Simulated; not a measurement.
# Se8Ho4Cu2K2, a composed functional: a self-consistent calculation at fixed positions

Program: an electronic-structure code (development build), plane waves with its own PAW datasets. The cell matches entry 1532426 of the Crystallography Open Database, at 0.978 times its volume per atom.

## Input

Lengths are in Å, energies in eV and positions fractional. Keys for the starting density, mixing and convergence are left out.

```yaml
crystal:
  lattice:
    - [4.05958, 0.0, 0.0]
    - [2.02979, -6.863072, 0.0]
    - [0.0, 0.0, -14.128132]
  atoms:
    - { symbol: Se, position: [0.4365, 0.127, 0.75] }
    - { symbol: Se, position: [0.5635, 0.873, 0.25] }
    - { symbol: Se, position: [0.0, 0.0, 0.0] }
    - { symbol: Se, position: [0.0, 0.0, 0.5] }
    - { symbol: Se, position: [0.734, 0.532, 0.8887] }
    - { symbol: Se, position: [0.266, 0.468, 0.3887] }
    - { symbol: Se, position: [0.266, 0.468, 0.1113] }
    - { symbol: Se, position: [0.734, 0.532, 0.6113] }
    - { symbol: Ho, position: [0.63424, 0.73152, 0.06436] }
    - { symbol: Ho, position: [0.36576, 0.26848, 0.56436] }
    - { symbol: Ho, position: [0.36576, 0.26848, 0.93564] }
    - { symbol: Ho, position: [0.63424, 0.73152, 0.43564] }
    - { symbol: Cu, position: [0.8397, 0.3206, 0.75] }
    - { symbol: Cu, position: [0.1603, 0.6794, 0.25] }
    - { symbol: K, position: [0.1129, 0.7742, 0.75] }
    - { symbol: K, position: [0.8871, 0.2258, 0.25] }
kpoints:
  mp_grid: { grid: [5, 3, 2], shift: [0.5, 0.5, 0.5] }
magnetization:
  spin_polarized: false
scf:
  occupations: { method: fermi_dirac }
  lower_state_search: "off"
hamiltonian:
  pseudopotentials: { kind: paw }
  xc: { exchange: { rpw86: 0.42, pbe: 0.58 }, correlation: lda }
basis:
  ecutwfc: 420
```

## Result

- Free energy: -106354.2422 eV per cell, -6647.1401 eV per atom (its zero depends on the PAW datasets)
- Energy extrapolated to zero smearing: -106353.0577 eV per cell
- Valence electrons: 268
- k-points at the start of the run: 8
- Spin: not polarised

Electrons near each atom are the smooth valence density's integral over a sphere (radii in Å: Se 1.40, Ho 1.40, Cu 1.40, K 1.40). The spheres may overlap, only waves up to 11 Å⁻¹ are summed, and the values aren't ionic charges.

| Atom | Electrons |
|---|---|
| Se 1 | 15.23 |
| Se 2 | 15.23 |
| Se 3 | 15.15 |
| Se 4 | 15.15 |
| Se 5 | 15.22 |
| Se 6 | 15.22 |
| Se 7 | 15.22 |
| Se 8 | 15.22 |
| Ho 9 | 18.95 |
| Ho 10 | 18.95 |
| Ho 11 | 18.95 |
| Ho 12 | 18.95 |
| Cu 13 | 18.65 |
| Cu 14 | 18.65 |
| K 15 | 7.89 |
| K 16 | 7.89 |

Long-wave Fourier components of the smooth valence density, as its integral over the cell times exp(-iG·r), in electrons:

| h k l | d, Å | Re | Im |
|---|---|---|---|
| 0 0 2 | 7.064 | 11.0 | 0.00 |
| 0 1 0 | 6.863 | -29.5 | 0.00 |
| 0 1 1 | 6.173 | 59.0 | 0.00 |
| 0 1 -1 | 6.173 | -59.0 | 0.00 |
| 0 1 2 | 4.922 | 6.04 | 0.00 |
| 0 1 -2 | 4.922 | 6.04 | 0.00 |
| 1 0 0 | 3.893 | -18.3 | 0.00 |
| 1 1 0 | 3.893 | -18.3 | 0.00 |
| 0 1 3 | 3.883 | 14.8 | 0.00 |
| 0 1 -3 | 3.883 | -14.8 | 0.00 |
| 1 0 1 | 3.753 | -23.0 | 0.00 |
| 1 0 -1 | 3.753 | 23.0 | 0.00 |
| 1 1 1 | 3.753 | 23.0 | 0.00 |
| 1 1 -1 | 3.753 | -23.0 | 0.00 |

This state isn't known to be the ground state.
